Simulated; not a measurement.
# La5Ge3, r2SCAN: a self-consistent calculation at fixed positions

Program: an electronic-structure code (development build), plane waves with its own PAW datasets. The system is an isolated atom, molecule or cluster in a periodic box.

## Input

Lengths are in Å, energies in eV and positions fractional. Keys for the starting density, mixing and convergence are left out.

```yaml
crystal:
  lattice:
    - [17.107534, 0.0, 0.0]
    - [0.0, 16.000246, 0.0]
    - [0.0, 0.0, 14.951959]
  atoms:
    - { symbol: La, position: [0.495061929, 0.475478384, 0.513840528] }
    - { symbol: La, position: [0.322957464, 0.512860865, 0.365267363] }
    - { symbol: La, position: [0.465809415, 0.677425088, 0.345190764] }
    - { symbol: La, position: [0.698303791, 0.374132633, 0.525786046] }
    - { symbol: La, position: [0.301696209, 0.322574912, 0.490630915] }
    - { symbol: Ge, position: [0.657110373, 0.560696548, 0.566369069] }
    - { symbol: Ge, position: [0.556665791, 0.343698494, 0.654809236] }
    - { symbol: Ge, position: [0.323696161, 0.49622681, 0.584280988] }
kpoints:
  mp_grid: { grid: [1, 1, 1], shift: [0.0, 0.0, 0.0] }
magnetization:
  spin_polarized: true
scf:
  occupations: { method: gaussian, width: 0.1346 }
hamiltonian:
  pseudopotentials: { kind: paw }
  xc: r2scan
basis:
  ecutwfc: 500
```

## Result

- Free energy: -44218.9338 eV per cell, -5527.3667 eV per atom (its zero depends on the PAW datasets)
- Energy extrapolated to zero smearing: -44218.9323 eV per cell
- Valence electrons: 97
- k-points at the start of the run: 1
- Spin: collinear
- Total spin moment of the cell: about -3.0 μB

Electrons near each atom are the smooth valence density's integral over a sphere (radii in Å: La 1.40, Ge 1.40). The spheres may overlap, only waves up to 11 Å⁻¹ are summed, and the values aren't ionic charges. The spin moments are the program's own, from other spheres that don't overlap.

| Atom | Electrons | Spin moment, μB |
|---|---|---|
| La 1 | 8.13 | -0.01 |
| La 2 | 8.17 | -0.37 |
| La 3 | 8.15 | -0.62 |
| La 4 | 8.16 | 0.00 |
| La 5 | 8.14 | 0.06 |
| Ge 6 | 12.56 | -0.07 |
| Ge 7 | 12.55 | -0.58 |
| Ge 8 | 12.64 | -0.18 |

Long-wave Fourier components of the smooth valence density, as its integral over the cell times exp(-iG·r), in electrons:

| h k l | d, Å | Re | Im |
|---|---|---|---|
| 1 0 0 | 17.108 | -59.3 | -7.97 |
| 0 1 0 | 16.000 | -72.1 | -14.8 |
| 0 0 1 | 14.952 | -76.1 | 10.1 |
| 1 1 0 | 11.686 | 43.1 | 12.7 |
| 1 -1 0 | 11.686 | 42.6 | 1.12 |
| 1 0 1 | 11.258 | 31.3 | -1.64 |
| 1 0 -1 | 11.258 | 57.2 | 11.7 |
| 0 1 1 | 10.924 | 74.1 | 4.43 |
| 0 1 -1 | 10.924 | 41.9 | 22.7 |
| 1 1 1 | 9.207 | -37.9 | -1.73 |
| 1 1 -1 | 9.207 | -24.9 | -15.8 |
| 1 -1 1 | 9.207 | -12.2 | 6.35 |
| 1 -1 -1 | 9.207 | -59.6 | -3.93 |
| 2 0 0 | 8.554 | -5.71 | 1.65 |

This state isn't known to be the ground state.
